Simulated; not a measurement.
# O4Pr4Ir4, r2SCAN: a self-consistent calculation at fixed positions

Program: an electronic-structure code (development build), plane waves with its own PAW datasets. The cell is a known structure type with other elements put in, at an estimated volume. It was generated, and needn't be a real material.

## Input

Lengths are in Å, energies in eV and positions fractional. Keys for the starting density, mixing and convergence are left out.

```yaml
crystal:
  lattice:
    - [6.623655, 0.0, 0.0]
    - [0.0, 4.11159, 0.0]
    - [0.0, 0.0, 7.374177]
  atoms:
    - { symbol: O, position: [0.2055, 0.25, 0.1152] }
    - { symbol: O, position: [0.2945, 0.75, 0.6152] }
    - { symbol: O, position: [0.7055, 0.25, 0.3848] }
    - { symbol: O, position: [0.7945, 0.75, 0.8848] }
    - { symbol: Pr, position: [0.99205, 0.25, 0.68639] }
    - { symbol: Pr, position: [0.50795, 0.75, 0.18639] }
    - { symbol: Pr, position: [0.49205, 0.25, 0.81361] }
    - { symbol: Pr, position: [0.00795, 0.75, 0.31361] }
    - { symbol: Ir, position: [0.34184, 0.25, 0.43741] }
    - { symbol: Ir, position: [0.15816, 0.75, 0.93741] }
    - { symbol: Ir, position: [0.84184, 0.25, 0.06259] }
    - { symbol: Ir, position: [0.65816, 0.75, 0.56259] }
kpoints:
  mp_grid: { grid: [3, 5, 3], shift: [0.5, 0.0, 0.5] }
magnetization:
  spin_polarized: false
scf:
  occupations: { method: fermi_dirac }
  lower_state_search: standard
hamiltonian:
  pseudopotentials: { kind: paw }
  xc: r2scan
basis:
  ecutwfc: 500
```

## Result

- Free energy: -77857.5080 eV per cell, -6488.1257 eV per atom (its zero depends on the PAW datasets)
- Energy extrapolated to zero smearing: -77857.0580 eV per cell
- Valence electrons: 144
- k-points at the start of the run: 12
- Spin: not polarised

Electrons near each atom are the smooth valence density's integral over a sphere (radii in Å: O 0.95, Pr 1.40, Ir 1.40). The spheres may overlap, only waves up to 11 Å⁻¹ are summed, and the values aren't ionic charges.

| Atom | Electrons |
|---|---|
| O 1 | 5.49 |
| O 2 | 5.49 |
| O 3 | 5.49 |
| O 4 | 5.49 |
| Pr 5 | 10.49 |
| Pr 6 | 10.49 |
| Pr 7 | 10.49 |
| Pr 8 | 10.49 |
| Ir 9 | 15.88 |
| Ir 10 | 15.88 |
| Ir 11 | 15.88 |
| Ir 12 | 15.88 |

Long-wave Fourier components of the smooth valence density, as its integral over the cell times exp(-iG·r), in electrons:

| h k l | d, Å | Re | Im |
|---|---|---|---|
| 1 0 1 | 4.928 | 18.1 | 0.00 |
| 1 0 -1 | 4.928 | 18.1 | 0.00 |
| 0 0 2 | 3.687 | 15.9 | 0.00 |
| 0 1 1 | 3.591 | -4.99 | 0.00 |
| 0 1 -1 | 3.591 | 4.99 | 0.00 |
| 2 0 0 | 3.312 | -8.60 | 0.00 |
| 1 0 2 | 3.222 | 8.80 | 0.00 |
| 1 0 -2 | 3.222 | -8.80 | 0.00 |
| 1 1 1 | 3.157 | 19.1 | 0.00 |
| 1 1 -1 | 3.157 | 19.1 | 0.00 |
| 1 -1 1 | 3.157 | -19.1 | 0.00 |
| 1 -1 -1 | 3.157 | -19.1 | 0.00 |
| 2 0 1 | 3.021 | 5.86 | 0.00 |
| 2 0 -1 | 3.021 | -5.86 | 0.00 |

This state isn't known to be the ground state.
